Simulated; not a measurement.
# Mg4Sn4Sr4, r2SCAN: a self-consistent calculation at fixed positions

Program: an electronic-structure code (development build), plane waves with its own PAW datasets. The cell is disordered. It was generated, and needn't be a real material.

## Input

Lengths are in Å, energies in eV and positions fractional. Keys for the starting density, mixing and convergence are left out.

```yaml
crystal:
  lattice:
    - [7.470869, 0.503948, 0.124337]
    - [1.405907, 7.320571, -0.870855]
    - [-0.892337, 0.926409, 6.891207]
  atoms:
    - { symbol: Mg, position: [0.415781, 0.344392, 0.551037] }
    - { symbol: Mg, position: [0.385954, 0.883942, 0.534964] }
    - { symbol: Mg, position: [0.686944, 0.816015, 0.202238] }
    - { symbol: Mg, position: [0.079839, 0.208081, 0.459082] }
    - { symbol: Sn, position: [0.001244, 0.506312, 0.18152] }
    - { symbol: Sn, position: [0.811612, 0.577916, 0.527396] }
    - { symbol: Sn, position: [0.33101, 0.631084, 0.255298] }
    - { symbol: Sn, position: [0.958703, 0.322703, 0.82637] }
    - { symbol: Sr, position: [0.602612, 0.345689, 0.020211] }
    - { symbol: Sr, position: [0.768424, 0.0035, 0.65846] }
    - { symbol: Sr, position: [0.321863, 0.034186, 0.961861] }
    - { symbol: Sr, position: [0.167088, 0.644376, 0.808835] }
kpoints:
  mp_grid: { grid: [3, 3, 3], shift: [0.5, 0.0, 0.0] }
magnetization:
  spin_polarized: false
scf:
  occupations: { method: cold, width: 0.2709 }
  lower_state_search: "off"
hamiltonian:
  pseudopotentials: { kind: paw }
  xc: r2scan
basis:
  ecutwfc: 500
```

## Result

- Free energy: -46079.5157 eV per cell, -3839.9596 eV per atom (its zero depends on the PAW datasets)
- Energy extrapolated to zero smearing: -46079.5198 eV per cell
- Valence electrons: 136
- k-points at the start of the run: 14
- Spin: not polarised

Electrons near each atom are the smooth valence density's integral over a sphere (radii in Å: Mg 1.40, Sn 1.40, Sr 1.40). The spheres may overlap, only waves up to 11 Å⁻¹ are summed, and the values aren't ionic charges.

| Atom | Electrons |
|---|---|
| Mg 1 | 8.86 |
| Mg 2 | 8.91 |
| Mg 3 | 8.85 |
| Mg 4 | 8.88 |
| Sn 5 | 12.35 |
| Sn 6 | 12.32 |
| Sn 7 | 12.36 |
| Sn 8 | 12.46 |
| Sr 9 | 8.07 |
| Sr 10 | 8.07 |
| Sr 11 | 8.07 |
| Sr 12 | 8.12 |

Long-wave Fourier components of the smooth valence density, as the integral over the cell of the density times exp(-iG·r), in electrons:

| h k l | d, Å | Re | Im |
|---|---|---|---|
| 0 1 0 | 7.264 | -23.2 | 0.14 |
| 1 0 0 | 7.212 | 7.62 | -4.39 |
| 0 0 1 | 6.973 | -10.8 | -1.12 |
| 1 1 0 | 5.914 | -16.8 | -13.2 |
| 1 0 -1 | 5.292 | 6.42 | -8.32 |
| 0 1 1 | 5.074 | 15.3 | 8.09 |
| 0 1 -1 | 4.988 | -20.3 | -15.6 |
| 1 0 1 | 4.774 | -0.17 | 6.38 |
| 1 1 -1 | 4.675 | 3.92 | 0.11 |
| 1 -1 0 | 4.576 | -17.5 | 10.4 |
| 1 1 1 | 4.361 | 6.13 | 11.2 |
| 1 -1 -1 | 3.966 | -22.0 | 2.77 |
| 1 -1 1 | 3.699 | -7.45 | -6.58 |
| 0 2 0 | 3.632 | 1.68 | 3.09 |

This state isn't known to be the ground state.
